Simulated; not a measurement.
# Mg12B4, PBE: a self-consistent calculation at fixed positions

Program: an electronic-structure code (development build), plane waves with its own PAW datasets. The cell is a known structure type with other elements put in, then strained and with its atoms displaced. It was generated, and needn't be a real material.

## Input

Lengths are in Å, energies in eV and positions fractional. Keys for the starting density, mixing and convergence are left out.

```yaml
crystal:
  lattice:
    - [5.499864, -0.086655, -0.033227]
    - [-0.11521, 7.208278, 0.098822]
    - [-0.029532, 0.066063, 4.921908]
  atoms:
    - { symbol: Mg, position: [0.170948, 0.069188, 0.349545] }
    - { symbol: Mg, position: [0.31153, 0.92799, 0.840289] }
    - { symbol: Mg, position: [0.688004, 0.435112, 0.195928] }
    - { symbol: Mg, position: [0.786151, 0.558854, 0.680469] }
    - { symbol: Mg, position: [0.807285, 0.935678, 0.63639] }
    - { symbol: Mg, position: [0.662178, 0.051051, 0.154429] }
    - { symbol: Mg, position: [0.337604, 0.543617, 0.846136] }
    - { symbol: Mg, position: [0.182858, 0.43042, 0.333551] }
    - { symbol: Mg, position: [0.045374, 0.24586, 0.854313] }
    - { symbol: Mg, position: [0.474973, 0.747256, 0.33766] }
    - { symbol: Mg, position: [0.560513, 0.265042, 0.640465] }
    - { symbol: Mg, position: [0.973238, 0.758509, 0.177812] }
    - { symbol: B, position: [0.908887, 0.264693, 0.441472] }
    - { symbol: B, position: [0.59743, 0.730287, 0.891675] }
    - { symbol: B, position: [0.403922, 0.252116, 0.045062] }
    - { symbol: B, position: [0.085074, 0.758254, 0.572204] }
kpoints:
  mp_grid: { grid: [4, 3, 4], shift: [0.5, 0.5, 0.0] }
magnetization:
  spin_polarized: false
scf:
  occupations: { method: fermi_dirac }
  lower_state_search: "off"
hamiltonian:
  pseudopotentials: { kind: paw }
  xc: pbe
basis:
  ecutwfc: 420
```

## Result

- Free energy: -23695.2579 eV per cell, -1480.9536 eV per atom (its zero depends on the PAW datasets)
- Energy extrapolated to zero smearing: -23695.1865 eV per cell
- Valence electrons: 132
- k-points at the start of the run: 24
- Spin: not polarised

Electrons near each atom are the smooth valence density's integral over a sphere (radii in Å: Mg 1.40, B 1.15). The spheres may overlap, only waves up to 11 Å⁻¹ are summed, and the values aren't ionic charges.

| Atom | Electrons |
|---|---|
| Mg 1 | 9.60 |
| Mg 2 | 9.57 |
| Mg 3 | 9.71 |
| Mg 4 | 9.79 |
| Mg 5 | 9.68 |
| Mg 6 | 9.53 |
| Mg 7 | 9.76 |
| Mg 8 | 9.68 |
| Mg 9 | 9.54 |
| Mg 10 | 9.44 |
| Mg 11 | 9.62 |
| Mg 12 | 9.54 |
| B 13 | 3.05 |
| B 14 | 3.01 |
| B 15 | 2.98 |
| B 16 | 2.91 |

Long-wave Fourier components of the smooth valence density, as its integral over the cell times exp(-iG·r), in electrons:

| h k l | d, Å | Re | Im |
|---|---|---|---|
| 0 1 0 | 7.204 | -1.20 | -0.87 |
| 1 0 0 | 5.497 | -2.61 | 2.04 |
| 0 0 1 | 4.920 | -2.60 | -1.56 |
| 1 -1 0 | 4.438 | 4.61 | 0.29 |
| 1 1 0 | 4.305 | 2.02 | -2.63 |
| 0 1 1 | 4.115 | 2.15 | -0.98 |
| 0 1 -1 | 4.013 | -2.61 | 1.36 |
| 1 0 -1 | 3.687 | -2.10 | -2.00 |
| 1 0 1 | 3.646 | -3.74 | -6.43 |
| 0 2 0 | 3.602 | 5.46 | 5.25 |
| 1 -1 -1 | 3.339 | -5.12 | -0.28 |
| 1 -1 1 | 3.254 | -4.57 | 3.46 |
| 1 1 1 | 3.252 | 3.67 | 2.16 |
| 1 1 -1 | 3.229 | -1.28 | -2.66 |

This state isn't known to be the ground state.
